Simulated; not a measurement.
# CrCaF5, r2SCAN +U: a self-consistent calculation at fixed positions

Program: an electronic-structure code (development build), plane waves with its own PAW datasets. The cell is a crystal's, with a point defect. It was generated, and needn't be a real material.

## Input

Lengths are in Å, energies in eV and positions fractional. Keys for the starting density, mixing and convergence are left out.

```yaml
crystal:
  lattice:
    - [2.575621, 4.625779, -0.074817]
    - [-2.595857, 4.637462, 0.014115]
    - [-0.071881, -3.118732, 4.728319]
  atoms:
    - { symbol: Cr, position: [0.994046, 0.012808, 0.996082] }
    - { symbol: Ca, position: [0.489966, 0.496718, 0.496665] }
    - { symbol: F, position: [0.223279, 0.627652, 0.766876] }
    - { symbol: F, position: [0.916878, 0.230011, 0.771825] }
    - { symbol: F, position: [0.620561, 0.930282, 0.774826] }
    - { symbol: F, position: [0.074535, 0.786233, 0.218266] }
    - { symbol: F, position: [0.361583, 0.077551, 0.223094] }
kpoints:
  mp_grid: { grid: [4, 4, 4], shift: [0.5, 0.5, 0.0] }
magnetization:
  spin_polarized: false
scf:
  occupations: { method: methfessel_paxton, width: 0.0609 }
  lower_state_search: "off"
hamiltonian:
  pseudopotentials: { kind: paw }
  xc: r2scan
  hubbard:
    projectors: all-electron-ortho-atomic
    sites: [{ species: Cr, l: d, u: 4.13, j: 0.95 }]
basis:
  ecutwfc: 500
```

## Result

- Free energy: -9256.3361 eV per cell, -1322.3337 eV per atom (its zero depends on the PAW datasets)
- Energy extrapolated to zero smearing: -9256.3337 eV per cell
- Valence electrons: 59
- k-points at the start of the run: 32
- Spin: not polarised

Electrons near each atom are the smooth valence density's integral over a sphere (radii in Å: Cr 1.40, Ca 1.40, F 0.96). The spheres may overlap, only waves up to 11 Å⁻¹ are summed, and the values aren't ionic charges.

| Atom | Electrons |
|---|---|
| Cr 1 | 14.16 |
| Ca 2 | 8.51 |
| F 3 | 6.74 |
| F 4 | 6.77 |
| F 5 | 6.74 |
| F 6 | 6.76 |
| F 7 | 6.77 |

Eigenvalues of the Hubbard occupation matrices (for one spin):

- Cr 1 3d: 0.11 0.12 0.24 0.60 0.98

Long-wave Fourier components of the smooth valence density, as its integral over the cell times exp(-iG·r), in electrons:

| h k l | d, Å | Re | Im |
|---|---|---|---|
| 0 0 1 | 4.706 | 8.82 | 6.81 |
| 1 1 -1 | 4.418 | 3.21 | -3.93 |
| 0 1 0 | 4.337 | 13.1 | 3.26 |
| 1 0 0 | 4.247 | 7.34 | -6.60 |
| 1 0 -1 | 3.861 | 26.2 | -0.89 |
| 1 1 0 | 3.849 | 16.7 | 4.61 |
| 0 1 -1 | 3.769 | 16.2 | 4.42 |
| 1 1 -2 | 2.825 | 13.6 | -4.55 |
| 0 1 1 | 2.814 | 17.5 | -3.77 |
| 1 0 1 | 2.731 | 6.79 | 0.55 |
| 1 2 -1 | 2.656 | 0.81 | 5.13 |
| 2 1 -1 | 2.645 | 0.81 | -5.09 |
| 1 -1 0 | 2.585 | 3.06 | 3.57 |
| 1 0 -2 | 2.432 | 3.51 | 4.96 |

This state isn't known to be the ground state.
